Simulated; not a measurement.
# NiC2O2S2Se, r2SCAN: a self-consistent calculation at fixed positions

Program: an electronic-structure code (development build), plane waves with its own PAW datasets. The cell is a crystal's, with a point defect. It was generated, and needn't be a real material.

## Input

Lengths are in Å, energies in eV and positions fractional. Keys for the starting density, mixing and convergence are left out.

```yaml
crystal:
  lattice:
    - [4.337605, -0.044384, -0.009339]
    - [1.780521, 5.606252, -0.022031]
    - [0.550675, 1.171753, 6.404387]
  atoms:
    - { symbol: Ni, position: [0.001856, 0.000264, 0.001302] }
    - { symbol: C, position: [0.220364, 0.508417, 0.788259] }
    - { symbol: C, position: [0.777943, 0.482401, 0.211044] }
    - { symbol: O, position: [0.830272, 0.285729, 0.165784] }
    - { symbol: O, position: [0.15648, 0.719765, 0.847027] }
    - { symbol: S, position: [0.325925, 0.216452, 0.714391] }
    - { symbol: S, position: [0.674745, 0.780612, 0.283436] }
    - { symbol: Se, position: [0.908639, 0.05779, 0.52811] }
kpoints:
  mp_grid: { grid: [4, 3, 3], shift: [0.0, 0.0, 0.0] }
magnetization:
  spin_polarized: false
scf:
  occupations: { method: fermi_dirac }
  lower_state_search: "off"
hamiltonian:
  pseudopotentials: { kind: paw }
  xc: r2scan
total_charge: 2
basis:
  ecutwfc: 500
```

## Result

- Free energy: -14773.0805 eV per cell, -1846.6351 eV per atom (its zero depends on the PAW datasets)
- Energy extrapolated to zero smearing: -14772.9430 eV per cell
- Valence electrons: 64
- k-points at the start of the run: 19
- Spin: not polarised

Electrons near each atom are the smooth valence density's integral over a sphere (radii in Å: Ni 1.38, C 1.06, O 0.95, S 1.32, Se 1.40). The spheres may overlap, only waves up to 11 Å⁻¹ are summed, and the values aren't ionic charges.

| Atom | Electrons |
|---|---|
| Ni 1 | 16.99 |
| C 2 | 4.00 |
| C 3 | 4.46 |
| O 4 | 5.90 |
| O 5 | 5.70 |
| S 6 | 5.13 |
| S 7 | 5.08 |
| Se 8 | 14.47 |

Long-wave Fourier components of the smooth valence density, as its integral over the cell times exp(-iG·r), in electrons:

| h k l | d, Å | Re | Im |
|---|---|---|---|
| 0 0 1 | 6.409 | 7.95 | 2.13 |
| 0 1 0 | 5.535 | 22.4 | -4.97 |
| 0 1 1 | 4.614 | 0.36 | 7.24 |
| 1 0 0 | 4.146 | 28.6 | 6.94 |
| 1 1 0 | 3.890 | 26.8 | 2.48 |
| 0 1 -1 | 3.863 | 1.95 | 2.47 |
| 1 1 1 | 3.569 | -4.28 | -0.80 |
| 1 0 1 | 3.522 | 23.6 | -4.73 |
| 1 0 -1 | 3.442 | -7.23 | -8.29 |
| 0 0 2 | 3.205 | 11.9 | -3.86 |
| 1 1 -1 | 3.126 | 18.5 | -3.54 |
| 0 1 2 | 3.015 | 15.4 | -6.66 |
| 1 -1 0 | 2.942 | 14.5 | 7.95 |
| 0 2 0 | 2.767 | 12.6 | -6.40 |

This state isn't known to be the ground state.
